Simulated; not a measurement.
# Tb2Cl2O4H4, r2SCAN: a self-consistent calculation at fixed positions

Program: an electronic-structure code (development build), plane waves with its own PAW datasets. The cell is strained, with displaced atoms. It was generated, and needn't be a real material.

## Input

Lengths are in Å, energies in eV and positions fractional. Keys for the starting density, mixing and convergence are left out.

```yaml
crystal:
  lattice:
    - [6.027748, -0.018793, -0.000478]
    - [-0.01133, 3.681897, 0.063824]
    - [-2.261858, 0.114543, 6.152769]
  atoms:
    - { symbol: Tb, position: [0.303282, 0.241366, 0.112327] }
    - { symbol: Tb, position: [0.695015, 0.748728, 0.876037] }
    - { symbol: Cl, position: [0.243091, 0.758718, 0.433092] }
    - { symbol: Cl, position: [0.760676, 0.234214, 0.57355] }
    - { symbol: O, position: [0.097046, 0.755111, 0.920539] }
    - { symbol: O, position: [0.899784, 0.245735, 0.090839] }
    - { symbol: H, position: [0.139439, 0.742162, 0.786094] }
    - { symbol: H, position: [0.86892, 0.250856, 0.215678] }
    - { symbol: O, position: [0.571555, 0.748143, 0.162147] }
    - { symbol: O, position: [0.445346, 0.255058, 0.82686] }
    - { symbol: H, position: [0.6802, 0.746333, 0.308513] }
    - { symbol: H, position: [0.316578, 0.259542, 0.702876] }
kpoints:
  mp_grid: { grid: [3, 5, 3], shift: [0.5, 0.0, 0.0] }
magnetization:
  spin_polarized: false
scf:
  occupations: { method: gaussian, width: 0.0497 }
  lower_state_search: standard
hamiltonian:
  pseudopotentials: { kind: paw }
  xc: r2scan
basis:
  ecutwfc: 500
```

## Result

- Free energy: -24423.4198 eV per cell, -2035.2850 eV per atom (its zero depends on the PAW datasets)
- Energy extrapolated to zero smearing: -24423.4198 eV per cell
- Valence electrons: 80
- k-points at the start of the run: 23
- Spin: not polarised

Electrons near each atom are the smooth valence density's integral over a sphere (radii in Å: Tb 1.40, Cl 1.28, O 0.95, H 0.66). The spheres may overlap, only waves up to 11 Å⁻¹ are summed, and the values aren't ionic charges.

| Atom | Electrons |
|---|---|
| Tb 1 | 16.75 |
| Tb 2 | 16.80 |
| Cl 3 | 6.27 |
| Cl 4 | 6.29 |
| O 5 | 5.90 |
| O 6 | 5.98 |
| H 7 | 0.97 |
| H 8 | 1.25 |
| O 9 | 5.95 |
| O 10 | 6.00 |
| H 11 | 1.08 |
| H 12 | 1.22 |

Long-wave Fourier components of the smooth valence density, as its integral over the cell times exp(-iG·r), in electrons:

| h k l | d, Å | Re | Im |
|---|---|---|---|
| 0 0 1 | 6.150 | 28.3 | 0.94 |
| 1 0 0 | 5.657 | -10.7 | 0.58 |
| 1 0 -1 | 5.140 | 10.1 | 0.67 |
| 0 1 0 | 3.680 | 1.32 | 0.01 |
| 1 0 1 | 3.591 | -16.3 | -1.13 |
| 0 1 1 | 3.208 | -9.60 | -0.79 |
| 1 0 -2 | 3.205 | 16.4 | -1.83 |
| 0 1 -1 | 3.111 | 9.51 | 0.26 |
| 1 1 0 | 3.094 | -12.9 | -0.50 |
| 1 -1 0 | 3.076 | 13.4 | -0.46 |
| 0 0 2 | 3.075 | 4.68 | -0.68 |
| 1 -1 -1 | 3.026 | 13.1 | -1.43 |
| 2 0 -1 | 2.991 | -9.54 | -0.64 |
| 1 1 -1 | 2.960 | -11.4 | -0.35 |

This state isn't known to be the ground state.
